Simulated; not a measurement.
# C2H5, r2SCAN50: a self-consistent calculation at fixed positions

Program: an electronic-structure code (development build), plane waves with its own PAW datasets. The system is an isolated atom, molecule or cluster in a periodic box.

## Input

Lengths are in Å, energies in eV and positions fractional. Keys for the starting density, mixing and convergence are left out.

```yaml
crystal:
  lattice:
    - [11.218113, 0.0, 0.0]
    - [0.0, 12.699502, 0.0]
    - [0.0, 0.0, 11.142533]
  atoms:
    - { symbol: C, position: [0.510624729, 0.444381695, 0.541699099], spin: 1.0 }
    - { symbol: C, position: [0.510671237, 0.554366897, 0.490641062] }
    - { symbol: H, position: [0.420589414, 0.422132973, 0.558256307] }
    - { symbol: H, position: [0.549582425, 0.392602383, 0.469165381] }
    - { symbol: H, position: [0.433305895, 0.575626697, 0.454775782] }
    - { symbol: H, position: [0.519500854, 0.607397617, 0.57133375] }
    - { symbol: H, position: [0.579410586, 0.573396387, 0.42866625] }
kpoints:
  mp_grid: { grid: [1, 1, 1], shift: [0, 0, 0] }
magnetization:
  spin_polarized: true
scf:
  occupations: { method: fermi_dirac }
hamiltonian:
  pseudopotentials: { kind: paw }
  xc: r2scan50
basis:
  ecutwfc: 500
```

## Result

- Free energy: -581.4952 eV per cell, -83.0707 eV per atom (its zero depends on the PAW datasets)
- Valence electrons: 13
- k-points at the start of the run: 1
- Spin: collinear
- Total spin moment of the cell: about 1.0 μB

Electrons near each atom are the smooth valence density's integral over a sphere (radii in Å: C 1.06, H 0.66). The spheres may overlap, only waves up to 11 Å⁻¹ are summed, and the values aren't ionic charges. The spin moments are the program's own, from other spheres that don't overlap.

| Atom | Electrons | Spin moment, μB |
|---|---|---|
| C 1 | 4.24 | 0.17 |
| C 2 | 4.77 | 0.00 |
| H 3 | 0.91 | 0.00 |
| H 4 | 0.84 | 0.00 |
| H 5 | 1.01 | 0.01 |
| H 6 | 0.84 | 0.02 |
| H 7 | 0.92 | 0.00 |

Long-wave Fourier components of the smooth valence density, as its integral over the cell times exp(-iG·r), in electrons:

| h k l | d, Å | Re | Im |
|---|---|---|---|
| 0 1 0 | 12.700 | -11.4 | 0.37 |
| 1 0 0 | 11.218 | -12.2 | 0.58 |
| 0 0 1 | 11.143 | -12.1 | 0.71 |
| 1 1 0 | 8.408 | 10.6 | -0.84 |
| 1 -1 0 | 8.408 | 10.8 | -0.13 |
| 0 1 1 | 8.376 | 11.1 | -0.96 |
| 0 1 -1 | 8.376 | 10.1 | 0.28 |
| 1 0 1 | 7.905 | 11.5 | -1.24 |
| 1 0 -1 | 7.905 | 11.1 | 0.18 |
| 1 1 1 | 6.711 | -10.5 | 1.32 |
| 1 1 -1 | 6.711 | -9.26 | 0.22 |
| 1 -1 1 | 6.711 | -9.74 | 0.79 |
| 1 -1 -1 | 6.711 | -10.4 | -0.55 |
| 0 2 0 | 6.350 | 7.43 | -0.65 |

This state isn't known to be the ground state.
